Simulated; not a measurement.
# LuAl8Fe4, PBE: a self-consistent calculation at fixed positions

Program: an electronic-structure code (development build), plane waves with its own PAW datasets. The cell is strained, with displaced atoms. It was generated, and needn't be a real material.

## Input

Lengths are in Å, energies in eV and positions fractional. Keys for the starting density, mixing and convergence are left out.

```yaml
crystal:
  lattice:
    - [0.074053, -0.278399, 4.961739]
    - [4.476823, -4.589196, 2.785716]
    - [4.369867, 4.556293, -2.657614]
  atoms:
    - { symbol: Lu, position: [0.030569, 0.978048, 0.980646] }
    - { symbol: Al, position: [0.452669, 0.753289, 0.752426] }
    - { symbol: Al, position: [0.182537, 0.238045, 0.756972] }
    - { symbol: Al, position: [0.424488, 0.248141, 0.205584] }
    - { symbol: Al, position: [0.688384, 0.766156, 0.188563] }
    - { symbol: Al, position: [0.034332, 0.312018, 0.353641] }
    - { symbol: Al, position: [0.282112, 0.6581, 0.32827] }
    - { symbol: Al, position: [0.947379, 0.665481, 0.646208] }
    - { symbol: Al, position: [0.639321, 0.375763, 0.662814] }
    - { symbol: Fe, position: [0.511213, 0.998345, 0.546299] }
    - { symbol: Fe, position: [0.419986, 0.540203, 0.969154] }
    - { symbol: Fe, position: [0.000288, 0.985857, 0.486117] }
    - { symbol: Fe, position: [0.004618, 0.482239, 0.972521] }
kpoints:
  mp_grid: { grid: [5, 3, 3], shift: [0.0, 0.5, 0.5] }
magnetization:
  spin_polarized: false
scf:
  occupations: { method: gaussian, width: 0.0461 }
  lower_state_search: "off"
hamiltonian:
  pseudopotentials: { kind: paw }
  xc: pbe
basis:
  ecutwfc: 420
```

## Result

- Free energy: -36954.6262 eV per cell, -2842.6636 eV per atom (its zero depends on the PAW datasets)
- Energy extrapolated to zero smearing: -36954.6149 eV per cell
- Valence electrons: 113
- k-points at the start of the run: 23
- Spin: not polarised

Electrons near each atom are the smooth valence density's integral over a sphere (radii in Å: Lu 1.40, Al 1.40, Fe 1.40). The spheres may overlap, only waves up to 11 Å⁻¹ are summed, and the values aren't ionic charges.

| Atom | Electrons |
|---|---|
| Lu 1 | 22.96 |
| Al 2 | 2.69 |
| Al 3 | 2.71 |
| Al 4 | 2.45 |
| Al 5 | 2.35 |
| Al 6 | 2.24 |
| Al 7 | 2.35 |
| Al 8 | 2.46 |
| Al 9 | 2.47 |
| Fe 10 | 15.91 |
| Fe 11 | 16.07 |
| Fe 12 | 15.95 |
| Fe 13 | 16.37 |

Long-wave Fourier components of the smooth valence density, as its integral over the cell times exp(-iG·r), in electrons:

| h k l | d, Å | Re | Im |
|---|---|---|---|
| 0 1 0 | 6.263 | 18.7 | 6.79 |
| 0 0 1 | 6.232 | 19.4 | 11.3 |
| 1 1 -1 | 4.527 | 17.1 | 0.65 |
| 0 1 1 | 4.422 | -31.8 | 3.41 |
| 0 1 -1 | 4.413 | -30.1 | 3.45 |
| 1 1 0 | 4.365 | 18.0 | 2.02 |
| 1 0 -1 | 4.259 | 18.4 | -9.08 |
| 1 0 0 | 4.121 | 20.5 | -10.9 |
| 1 2 -1 | 3.271 | 18.5 | 4.02 |
| 1 1 -2 | 3.217 | 18.8 | -11.0 |
| 1 2 0 | 3.210 | 16.8 | 6.95 |
| 0 2 0 | 3.131 | 58.5 | 4.08 |
| 1 0 -2 | 3.118 | 15.8 | -21.0 |
| 0 0 2 | 3.116 | 57.1 | 7.48 |

This state isn't known to be the ground state.
